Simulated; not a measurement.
# Hg3Sr3O6, r2SCAN: a self-consistent calculation at fixed positions

Program: an electronic-structure code (development build), plane waves with its own PAW datasets. The cell is strained, with displaced atoms. It was generated, and needn't be a real material.

## Input

Lengths are in Å, energies in eV and positions fractional. Keys for the starting density, mixing and convergence are left out.

```yaml
crystal:
  lattice:
    - [3.843924, -0.007242, 0.028655]
    - [-1.928234, 3.332314, -0.018777]
    - [0.141965, -0.025454, 19.303157]
  atoms:
    - { symbol: Hg, position: [0.367731, 0.00335, 0.666902] }
    - { symbol: Hg, position: [0.995627, 0.362705, 0.335202] }
    - { symbol: Hg, position: [0.61851, 0.608191, 0.999883] }
    - { symbol: Sr, position: [0.369845, 0.003609, 0.165693] }
    - { symbol: Sr, position: [0.99957, 0.375808, 0.835158] }
    - { symbol: Sr, position: [0.638024, 0.63266, 0.500615] }
    - { symbol: O, position: [0.621936, 0.63203, 0.101298] }
    - { symbol: O, position: [0.365082, 0.994656, 0.769576] }
    - { symbol: O, position: [0.002945, 0.368851, 0.435183] }
    - { symbol: O, position: [0.622944, 0.623392, 0.896483] }
    - { symbol: O, position: [0.008635, 0.363703, 0.229583] }
    - { symbol: O, position: [0.373709, 0.998066, 0.56309] }
kpoints:
  mp_grid: { grid: [5, 5, 1], shift: [0.5, 0.5, 0.0] }
magnetization:
  spin_polarized: false
scf:
  occupations: { method: fermi_dirac, width: 0.0991 }
  lower_state_search: "off"
hamiltonian:
  pseudopotentials: { kind: paw }
  xc: r2scan
basis:
  ecutwfc: 500
```

## Result

- Free energy: -55566.4421 eV per cell, -4630.5368 eV per atom (its zero depends on the PAW datasets)
- Energy extrapolated to zero smearing: -55566.4421 eV per cell
- Valence electrons: 126
- k-points at the start of the run: 13
- Spin: not polarised

Electrons near each atom are the smooth valence density's integral over a sphere (radii in Å: Hg 1.40, Sr 1.40, O 0.95). The spheres may overlap, only waves up to 11 Å⁻¹ are summed, and the values aren't ionic charges.

| Atom | Electrons |
|---|---|
| Hg 1 | 18.78 |
| Hg 2 | 18.81 |
| Hg 3 | 18.82 |
| Sr 4 | 8.10 |
| Sr 5 | 8.12 |
| Sr 6 | 8.11 |
| O 7 | 5.68 |
| O 8 | 5.66 |
| O 9 | 5.69 |
| O 10 | 5.67 |
| O 11 | 5.64 |
| O 12 | 5.66 |

Long-wave Fourier components of the smooth valence density, as the integral over the cell of the density times exp(-iG·r), in electrons:

| h k l | d, Å | Re | Im |
|---|---|---|---|
| 0 0 1 | 19.302 | 0.03 | 0.17 |
| 0 0 2 | 9.651 | 0.65 | 0.33 |
| 0 0 3 | 6.434 | 16.4 | -0.60 |
| 0 0 4 | 4.825 | -1.00 | 0.29 |
| 0 0 5 | 3.860 | 0.36 | 0.39 |
| 1 -1 0 | 3.334 | -9.74 | -0.60 |
| 0 1 0 | 3.329 | -11.3 | -2.01 |
| 1 0 0 | 3.323 | -11.1 | -0.96 |
| 1 -1 1 | 3.293 | 47.4 | -1.10 |
| 0 1 -1 | 3.282 | -4.42 | -6.07 |
| 1 0 1 | 3.281 | -4.43 | -6.90 |
| 0 1 1 | 3.279 | -25.5 | 38.4 |
| 1 -1 -1 | 3.278 | 5.59 | -0.27 |
| 1 0 -1 | 3.269 | -24.6 | 38.8 |

This state isn't known to be the ground state.
